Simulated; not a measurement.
# SBeO4, r2SCAN: a self-consistent calculation at fixed positions

Program: an electronic-structure code (development build), plane waves with its own PAW datasets. The cell is strained, with displaced atoms. It was generated, and needn't be a real material.

## Input

Lengths are in Å, energies in eV and positions fractional. Keys for the starting density, mixing and convergence are left out.

```yaml
crystal:
  lattice:
    - [0.114472, 4.61882, -0.003066]
    - [4.494334, 0.114472, 0.040052]
    - [2.273628, 2.369002, -3.440252]
  atoms:
    - { symbol: S, position: [0.026234, 0.998008, 0.963587] }
    - { symbol: Be, position: [0.730009, 0.238804, 0.534555] }
    - { symbol: O, position: [0.399876, 0.989083, 0.778361] }
    - { symbol: O, position: [0.969564, 0.115721, 0.268788] }
    - { symbol: O, position: [0.875393, 0.261218, 0.734415] }
    - { symbol: O, position: [0.729082, 0.602023, 0.297478] }
kpoints:
  mp_grid: { grid: [5, 5, 5], shift: [0.0, 0.0, 0.5] }
magnetization:
  spin_polarized: false
scf:
  occupations: { method: fermi_dirac }
  lower_state_search: "off"
hamiltonian:
  pseudopotentials: { kind: paw }
  xc: r2scan
basis:
  ecutwfc: 500
```

## Result

- Free energy: -3271.3055 eV per cell, -545.2176 eV per atom (its zero depends on the PAW datasets)
- Energy extrapolated to zero smearing: -3271.3055 eV per cell
- Valence electrons: 32
- k-points at the start of the run: 63
- Spin: not polarised

Electrons near each atom are the smooth valence density's integral over a sphere (radii in Å: S 1.32, Be 1.31, O 0.95). The spheres may overlap, only waves up to 11 Å⁻¹ are summed, and the values aren't ionic charges.

| Atom | Electrons |
|---|---|
| S 1 | 7.90 |
| Be 2 | 7.13 |
| O 3 | 6.03 |
| O 4 | 5.85 |
| O 5 | 5.90 |
| O 6 | 5.82 |

Long-wave Fourier components of the smooth valence density, as the integral over the cell of the density times exp(-iG·r), in electrons:

| h k l | d, Å | Re | Im |
|---|---|---|---|
| 1 0 1 | 3.842 | 6.63 | -7.85 |
| 1 0 0 | 3.835 | 6.74 | 6.88 |
| 0 1 0 | 3.797 | 7.43 | -5.75 |
| 0 1 1 | 3.736 | 8.74 | 6.09 |
| 0 0 1 | 3.458 | 0.36 | 0.70 |
| 1 1 1 | 3.302 | 1.29 | -0.85 |
| 1 -1 0 | 3.140 | 0.41 | 0.55 |
| 1 1 0 | 2.402 | 2.51 | -10.7 |
| 1 1 2 | 2.374 | 2.65 | 8.19 |
| 1 -1 1 | 2.341 | 0.11 | -10.6 |
| 1 -1 -1 | 2.309 | 0.15 | 9.75 |
| 2 0 1 | 2.307 | -4.33 | 1.39 |
| 0 2 1 | 2.245 | -5.59 | 0.31 |
| 0 1 -1 | 2.066 | -0.88 | -3.11 |

This state isn't known to be the ground state.
